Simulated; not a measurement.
# Ga2O6La2, a composed functional: a self-consistent calculation at fixed positions

Program: an electronic-structure code (development build), plane waves with its own PAW datasets. The cell is disordered. It was generated, and needn't be a real material.

## Input

Lengths are in Å, energies in eV and positions fractional. Keys for the starting density, mixing and convergence are left out.

```yaml
crystal:
  lattice:
    - [3.772422, 0.432739, -0.429496]
    - [-0.126045, 6.019006, -0.157628]
    - [0.555065, 0.058853, 5.387196]
  atoms:
    - { symbol: Ga, position: [0.801501, 0.24864, 0.057503] }
    - { symbol: Ga, position: [0.191024, 0.880537, 0.177808] }
    - { symbol: O, position: [0.069472, 0.049809, 0.812078] }
    - { symbol: O, position: [0.662305, 0.845204, 0.34094] }
    - { symbol: O, position: [0.455283, 0.594935, 0.074784] }
    - { symbol: O, position: [0.197724, 0.414089, 0.172025] }
    - { symbol: O, position: [0.035292, 0.95732, 0.516532] }
    - { symbol: O, position: [0.314987, 0.166426, 0.04387] }
    - { symbol: La, position: [0.495788, 0.222752, 0.535023] }
    - { symbol: La, position: [0.936409, 0.633261, 0.774864] }
kpoints:
  mp_grid: { grid: [5, 3, 4], shift: [0.0, 0.0, 0.5] }
magnetization:
  spin_polarized: false
scf:
  occupations: { method: fermi_dirac, width: 0.0189 }
  lower_state_search: "off"
hamiltonian:
  pseudopotentials: { kind: paw }
  xc: { exchange: r2scan, correlation: pbe }
basis:
  ecutwfc: 500
```

## Result

- Free energy: -23506.2024 eV per cell, -2350.6202 eV per atom (its zero depends on the PAW datasets)
- Energy extrapolated to zero smearing: -23506.2003 eV per cell
- Valence electrons: 84
- k-points at the start of the run: 30
- Spin: not polarised

Electrons near each atom are the smooth valence density's integral over a sphere (radii in Å: Ga 1.40, O 0.95, La 1.40). The spheres may overlap, only waves up to 11 Å⁻¹ are summed, and the values aren't ionic charges.

| Atom | Electrons |
|---|---|
| Ga 1 | 12.90 |
| Ga 2 | 12.76 |
| O 3 | 5.70 |
| O 4 | 5.66 |
| O 5 | 5.68 |
| O 6 | 5.69 |
| O 7 | 5.74 |
| O 8 | 5.83 |
| La 9 | 8.39 |
| La 10 | 8.35 |

Long-wave Fourier components of the smooth valence density, as the integral over the cell of the density times exp(-iG·r), in electrons:

| h k l | d, Å | Re | Im |
|---|---|---|---|
| 0 1 0 | 5.994 | 11.7 | -5.81 |
| 0 0 1 | 5.415 | 15.6 | -12.8 |
| 0 1 -1 | 4.052 | -8.67 | -4.15 |
| 0 1 1 | 3.986 | -3.96 | -10.2 |
| 1 0 0 | 3.804 | 8.01 | -7.06 |
| 1 1 0 | 3.360 | 12.1 | -2.28 |
| 1 0 -1 | 3.124 | 8.97 | -10.5 |
| 1 0 1 | 3.101 | -3.89 | 2.33 |
| 1 -1 0 | 3.082 | 2.54 | -8.04 |
| 0 2 0 | 2.997 | -5.49 | 3.35 |
| 1 1 -1 | 2.876 | 11.2 | -5.15 |
| 1 1 1 | 2.835 | 6.68 | -13.4 |
| 0 0 2 | 2.708 | 4.03 | -15.6 |
| 1 -1 1 | 2.681 | -0.94 | 7.47 |

This state isn't known to be the ground state.
